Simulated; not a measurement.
# Ti2O4, HSE06: a self-consistent calculation at fixed positions

Program: an electronic-structure code (development build), plane waves with its own PAW datasets. The cell matches entry 1530151 of the Crystallography Open Database, at 1.000 times its volume per atom.

## Input

Lengths are in Å, energies in eV and positions fractional. Keys for the starting density, mixing and convergence are left out.

```yaml
crystal:
  lattice:
    - [-1.89, 1.89, 4.755]
    - [1.89, -1.89, 4.755]
    - [1.89, 1.89, -4.755]
  atoms:
    - { symbol: Ti, position: [0.0, 0.0, 0.0], spin: 1.0 }
    - { symbol: Ti, position: [0.75, 0.25, 0.5], spin: 1.0 }
    - { symbol: O, position: [0.1775, 0.1775, 0.0] }
    - { symbol: O, position: [0.9275, 0.4275, 0.5] }
    - { symbol: O, position: [0.5725, 0.0725, 0.5] }
    - { symbol: O, position: [0.8225, 0.8225, 0.0] }
kpoints:
  mp_grid: { grid: [3, 3, 4], shift: [0, 0, 0] }
magnetization:
  spin_polarized: true
scf:
  occupations: { method: fermi_dirac }
hamiltonian:
  pseudopotentials: { kind: paw }
  xc: hse06
basis:
  ecutwfc: 420
```

## Result

The hybrid ran on the mesh above. Its free energy and density were then corrected to a 5×5×7 mesh, by adding the change that a PBE run showed between the two meshes.

- Free energy: -7271.6153 eV per cell, -1211.9359 eV per atom (its zero depends on the PAW datasets)
- Valence electrons: 48
- k-points at the start of the run: 14
- Spin: collinear, with every site's spin moment under 0.01 μB

Electrons near each atom are the smooth valence density's integral over a sphere (radii in Å: Ti 1.40, O 0.95). The spheres may overlap, only waves up to 11 Å⁻¹ are summed, and the values aren't ionic charges.

| Atom | Electrons |
|---|---|
| Ti 1 | 12.98 |
| Ti 2 | 12.98 |
| O 3 | 5.96 |
| O 4 | 5.96 |
| O 5 | 5.96 |
| O 6 | 5.96 |

Long-wave Fourier components of the smooth valence density, as its integral over the cell times exp(-iG·r), in electrons:

| h k l | d, Å | Re | Im |
|---|---|---|---|
| 1 0 -1 | 3.513 | 12.3 | -12.3 |
| 0 1 0 | 3.513 | 12.3 | -12.3 |
| 0 1 -1 | 3.513 | 12.3 | 12.3 |
| 1 0 0 | 3.513 | 12.3 | 12.3 |
| 2 1 -2 | 2.429 | -1.71 | -1.71 |
| 1 2 -2 | 2.429 | -1.71 | 1.71 |
| 1 2 -1 | 2.429 | -1.71 | -1.71 |
| 2 1 -1 | 2.429 | -1.71 | 1.71 |
| 2 2 -2 | 2.377 | 7.65 | 0.00 |
| 2 0 -1 | 2.330 | 2.33 | 0.00 |
| 0 2 -1 | 2.330 | 2.33 | 0.00 |
| 1 1 0 | 2.330 | 2.33 | 0.00 |
| 1 1 -2 | 2.330 | 2.33 | 0.00 |
| 1 -1 1 | 1.890 | 20.5 | 0.00 |

This state isn't known to be the ground state. A hybrid can settle in a wrong state on a partly filled d or f shell, so these values are doubtful.
